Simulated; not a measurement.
# Bi2As2O8, r2SCAN: a self-consistent calculation at fixed positions

Program: an electronic-structure code (development build), plane waves with its own PAW datasets. The cell is strained, with displaced atoms. It was generated, and needn't be a real material.

## Input

Lengths are in Å, energies in eV and positions fractional. Keys for the starting density, mixing and convergence are left out.

```yaml
crystal:
  lattice:
    - [0.009722, 5.140581, -0.074637]
    - [5.115442, 0.009722, -0.09372]
    - [2.670508, 2.661101, -5.827325]
  atoms:
    - { symbol: Bi, position: [0.495467, 0.503209, 0.999499] }
    - { symbol: Bi, position: [0.243311, 0.73633, 0.498383] }
    - { symbol: As, position: [0.995176, 0.995464, 0.005315] }
    - { symbol: As, position: [0.749092, 0.253267, 0.499729] }
    - { symbol: O, position: [0.242367, 0.278892, 0.824049] }
    - { symbol: O, position: [0.047286, 0.177764, 0.33856] }
    - { symbol: O, position: [0.932584, 0.854144, 0.834709] }
    - { symbol: O, position: [0.617468, 0.476289, 0.335606] }
    - { symbol: O, position: [0.520926, 0.973298, 0.652535] }
    - { symbol: O, position: [0.697797, 0.065893, 0.171823] }
    - { symbol: O, position: [0.837007, 0.386599, 0.650537] }
    - { symbol: O, position: [0.141448, 0.78159, 0.172928] }
kpoints:
  mp_grid: { grid: [4, 4, 3], shift: [0.5, 0.0, 0.5] }
magnetization:
  spin_polarized: false
scf:
  occupations: { method: fermi_dirac }
  lower_state_search: "off"
hamiltonian:
  pseudopotentials: { kind: paw }
  xc: r2scan
basis:
  ecutwfc: 500
```

## Result

- Free energy: -39094.2253 eV per cell, -3257.8521 eV per atom (its zero depends on the PAW datasets)
- Energy extrapolated to zero smearing: -39094.2253 eV per cell
- Valence electrons: 108
- k-points at the start of the run: 24
- Spin: not polarised

Electrons near each atom are the smooth valence density's integral over a sphere (radii in Å: Bi 1.40, As 1.40, O 0.95). The spheres may overlap, only waves up to 11 Å⁻¹ are summed, and the values aren't ionic charges.

| Atom | Electrons |
|---|---|
| Bi 1 | 12.36 |
| Bi 2 | 12.42 |
| As 3 | 17.16 |
| As 4 | 18.06 |
| O 5 | 5.91 |
| O 6 | 5.86 |
| O 7 | 5.76 |
| O 8 | 5.90 |
| O 9 | 6.02 |
| O 10 | 5.85 |
| O 11 | 5.87 |
| O 12 | 5.84 |

Long-wave Fourier components of the smooth valence density, as its integral over the cell times exp(-iG·r), in electrons:

| h k l | d, Å | Re | Im |
|---|---|---|---|
| 0 0 1 | 5.738 | -1.79 | -1.03 |
| 1 0 1 | 4.742 | 6.10 | -6.70 |
| 0 1 1 | 4.736 | 8.50 | 7.47 |
| 1 0 0 | 4.640 | 7.09 | 6.43 |
| 0 1 0 | 4.607 | 6.71 | -6.96 |
| 1 1 1 | 3.630 | -0.24 | -2.92 |
| 1 -1 0 | 3.619 | -0.27 | -1.07 |
| 1 1 2 | 3.135 | 38.1 | 0.77 |
| 0 1 2 | 3.119 | 2.78 | -5.62 |
| 1 0 2 | 3.113 | 5.24 | 6.03 |
| 1 -1 -1 | 3.069 | 38.2 | -0.55 |
| 1 -1 1 | 3.054 | 39.3 | -0.02 |
| 1 0 -1 | 3.026 | 4.18 | -5.59 |
| 0 1 -1 | 3.010 | 5.82 | 7.29 |

This state isn't known to be the ground state.
